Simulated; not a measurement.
# Li2MnTeO6, a composed functional: a self-consistent calculation at fixed positions

Program: an electronic-structure code (development build), plane waves with its own PAW datasets. The cell is a known structure type with other elements put in, at an estimated volume. It was generated, and needn't be a real material.

## Input

Lengths are in Å, energies in eV and positions fractional. Keys for the starting density, mixing and convergence are left out.

```yaml
crystal:
  lattice:
    - [5.0697415, 0.0, 0.0]
    - [-2.53487075, 4.39053144, 0.0]
    - [-2.53487075, 1.46351048, 4.52441072]
  atoms:
    - { symbol: Li, position: [0.29, 0.71, 0.87] }
    - { symbol: Li, position: [0.76, 0.24, 0.28] }
    - { symbol: Mn, position: [0.993, 0.007, 0.979], spin: 4.5 }
    - { symbol: Te, position: [0.5, 0.5, 0.5] }
    - { symbol: O, position: [0.126, 0.278, 0.231] }
    - { symbol: O, position: [0.722, 0.617, 0.231] }
    - { symbol: O, position: [0.383, 0.874, 0.231] }
    - { symbol: O, position: [0.228, 0.386, 0.728] }
    - { symbol: O, position: [0.614, 0.114, 0.728] }
    - { symbol: O, position: [0.886, 0.772, 0.728] }
kpoints:
  mp_grid: { grid: [4, 4, 4], shift: [0.0, 0.0, 0.5] }
magnetization:
  spin_polarized: true
scf:
  occupations: { method: fermi_dirac }
hamiltonian:
  pseudopotentials: { kind: paw }
  xc:
    exchange: { pbe: { weight: 1.0, kappa: 1.25, mu: 0.1175 } }
    correlation: { pbesol: 1.0 }
basis:
  ecutwfc: 420
```

## Result

- Free energy: -14535.9722 eV per cell, -1453.5972 eV per atom (its zero depends on the PAW datasets)
- Energy extrapolated to zero smearing: -14535.9703 eV per cell
- Valence electrons: 73
- k-points at the start of the run: 32 (the crystal's symmetry wasn't imposed)
- Spin: collinear
- Total spin moment of the cell: about 3.0 μB

Electrons near each atom are the smooth valence density's integral over a sphere (radii in Å: Li 1.40, Mn 1.40, Te 1.40, O 0.95). The spheres may overlap, only waves up to 11 Å⁻¹ are summed, and the values aren't ionic charges. The spin moments are the program's own, from other spheres that don't overlap.

| Atom | Electrons | Spin moment, μB |
|---|---|---|
| Li 1 | 3.66 | 0.00 |
| Li 2 | 3.69 | 0.00 |
| Mn 3 | 15.03 | 2.49 |
| Te 4 | 15.06 | 0.01 |
| O 5 | 5.70 | 0.01 |
| O 6 | 5.70 | 0.01 |
| O 7 | 5.70 | 0.01 |
| O 8 | 5.69 | 0.02 |
| O 9 | 5.69 | 0.02 |
| O 10 | 5.69 | 0.02 |

Long-wave Fourier components of the smooth valence density, as its integral over the cell times exp(-iG·r), in electrons:

| h k l | d, Å | Re | Im |
|---|---|---|---|
| 0 0 1 | 4.524 | 1.07 | 0.91 |
| 0 1 0 | 4.177 | -0.33 | -0.16 |
| 1 0 0 | 4.177 | -0.33 | 0.16 |
| 1 -1 -1 | 4.177 | -0.33 | -0.16 |
| 0 1 1 | 3.686 | 21.2 | 4.46 |
| 1 0 -1 | 3.686 | 21.2 | -4.46 |
| 1 -1 0 | 3.686 | 21.2 | 4.46 |
| 0 1 -1 | 2.685 | 17.1 | -0.77 |
| 1 -1 -2 | 2.685 | 17.1 | -0.77 |
| 1 0 1 | 2.685 | 17.1 | 0.77 |
| 1 1 0 | 2.535 | 9.23 | 0.28 |
| 1 -2 -1 | 2.535 | 9.23 | 0.28 |
| 2 -1 -1 | 2.535 | 9.23 | -0.28 |
| 0 1 2 | 2.309 | 0.38 | 2.73 |

This state isn't known to be the ground state.
